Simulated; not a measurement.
# ZnS, a composed functional: a self-consistent calculation at fixed positions

Program: an electronic-structure code (development build), plane waves with its own PAW datasets. The cell is a known structure type with other elements put in, at an estimated volume. It was generated, and needn't be a real material.

## Input

Lengths are in Å, energies in eV and positions fractional. Keys for the starting density, mixing and convergence are left out.

```yaml
crystal:
  lattice:
    - [0.0, 2.554024, 2.554024]
    - [2.554024, 0.0, 2.554024]
    - [2.554024, 2.554024, 0.0]
  atoms:
    - { symbol: Zn, position: [0.0, 0.0, 0.0] }
    - { symbol: S, position: [0.25, 0.25, 0.25] }
kpoints:
  mp_grid: { grid: [4, 4, 4], shift: [0, 0, 0] }
magnetization:
  spin_polarized: false
scf:
  occupations: { method: fermi_dirac, width: 0.0504 }
hamiltonian:
  pseudopotentials: { kind: paw }
  xc: { preset: r2scan0, exx: 0.313 }
basis:
  ecutwfc: 500
```

## Result

The hybrid ran on the mesh above. Its free energy and density were then corrected to a 6×6×6 mesh, by adding the change that an r2SCAN run showed between the two meshes.

- Free energy: -4231.2195 eV per cell, -2115.6098 eV per atom (its zero depends on the PAW datasets)
- Valence electrons: 18
- k-points at the start of the run: 8
- Spin: not polarised

Electrons near each atom are the smooth valence density's integral over a sphere (radii in Å: Zn 1.40, S 1.32). The spheres may overlap, only waves up to 11 Å⁻¹ are summed, and the values aren't ionic charges.

| Atom | Electrons |
|---|---|
| Zn 1 | 11.87 |
| S 2 | 5.73 |

Long-wave Fourier components of the smooth valence density, as its integral over the cell times exp(-iG·r), in electrons:

| h k l | d, Å | Re | Im |
|---|---|---|---|
| 0 1 0 | 2.949 | 8.38 | -2.62 |
| 1 0 0 | 2.949 | 8.38 | -2.62 |
| 1 1 1 | 2.949 | 8.38 | 2.62 |
| 0 0 1 | 2.949 | 8.38 | -2.62 |
| 0 1 1 | 2.554 | 5.79 | 0.00 |
| 1 0 1 | 2.554 | 5.79 | 0.00 |
| 1 1 0 | 2.554 | 5.79 | 0.00 |
| 1 2 1 | 1.806 | 6.34 | 0.00 |
| 1 -1 0 | 1.806 | 6.34 | 0.00 |
| 2 1 1 | 1.806 | 6.34 | 0.00 |
| 0 1 -1 | 1.806 | 6.34 | 0.00 |
| 1 0 -1 | 1.806 | 6.34 | 0.00 |
| 1 1 2 | 1.806 | 6.34 | 0.00 |
| 0 2 1 | 1.540 | 5.02 | -0.02 |

This state isn't known to be the ground state.
